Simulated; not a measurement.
# B2YBi3, PBEsol: a self-consistent calculation at fixed positions

Program: an electronic-structure code (development build), plane waves with its own PAW datasets. The cell is a known structure type with other elements put in, then strained and with its atoms displaced. It was generated, and needn't be a real material.

## Input

Lengths are in Å, energies in eV and positions fractional. Keys for the starting density, mixing and convergence are left out.

```yaml
crystal:
  lattice:
    - [3.22569, 5.606089, -5.0e-05]
    - [-3.364138, 5.686022, 0.033946]
    - [-0.018528, 0.010666, 3.554938]
  atoms:
    - { symbol: B, position: [0.33255, 0.331077, 0.997999] }
    - { symbol: B, position: [0.668205, 0.665962, 0.995933] }
    - { symbol: "Y", position: [0.998923, 0.011012, 0.001574] }
    - { symbol: Bi, position: [0.496963, 0.494833, 0.490544] }
    - { symbol: Bi, position: [0.514885, 0.987688, 0.504852] }
    - { symbol: Bi, position: [0.001625, 0.497454, 0.495538] }
kpoints:
  mp_grid: { grid: [3, 3, 5], shift: [0.5, 0.5, 0.5] }
magnetization:
  spin_polarized: false
scf:
  occupations: { method: fermi_dirac }
  lower_state_search: "off"
hamiltonian:
  pseudopotentials: { kind: paw }
  xc: pbesol
basis:
  ecutwfc: 420
```

## Result

- Free energy: -40821.7609 eV per cell, -6803.6268 eV per atom (its zero depends on the PAW datasets)
- Energy extrapolated to zero smearing: -40821.7069 eV per cell
- Valence electrons: 62
- k-points at the start of the run: 23
- Spin: not polarised

Electrons near each atom are the smooth valence density's integral over a sphere (radii in Å: B 1.15, Y 1.40, Bi 1.40). The spheres may overlap, only waves up to 11 Å⁻¹ are summed, and the values aren't ionic charges.

| Atom | Electrons |
|---|---|
| B 1 | 2.51 |
| B 2 | 2.52 |
| Y 3 | 8.73 |
| Bi 4 | 12.90 |
| Bi 5 | 12.89 |
| Bi 6 | 12.91 |

Long-wave Fourier components of the smooth valence density, as its integral over the cell times exp(-iG·r), in electrons:

| h k l | d, Å | Re | Im |
|---|---|---|---|
| 0 1 0 | 5.751 | -6.19 | -0.27 |
| 1 1 0 | 5.645 | -6.20 | 0.20 |
| 1 0 0 | 5.631 | -6.05 | 0.85 |
| 0 0 1 | 3.555 | -18.3 | -0.52 |
| 1 2 0 | 3.302 | 0.23 | -1.78 |
| 1 -1 0 | 3.294 | 0.33 | 2.00 |
| 2 1 0 | 3.234 | 0.13 | -1.79 |
| 0 1 1 | 3.040 | 11.7 | 0.26 |
| 1 1 1 | 3.016 | 11.6 | -1.40 |
| 1 0 -1 | 3.014 | 11.6 | -0.40 |
| 0 1 -1 | 3.008 | 11.7 | -1.45 |
| 1 1 -1 | 3.000 | 11.5 | -0.26 |
| 1 0 1 | 2.998 | 11.5 | -0.54 |
| 0 2 0 | 2.876 | 26.1 | 1.16 |

This state isn't known to be the ground state.
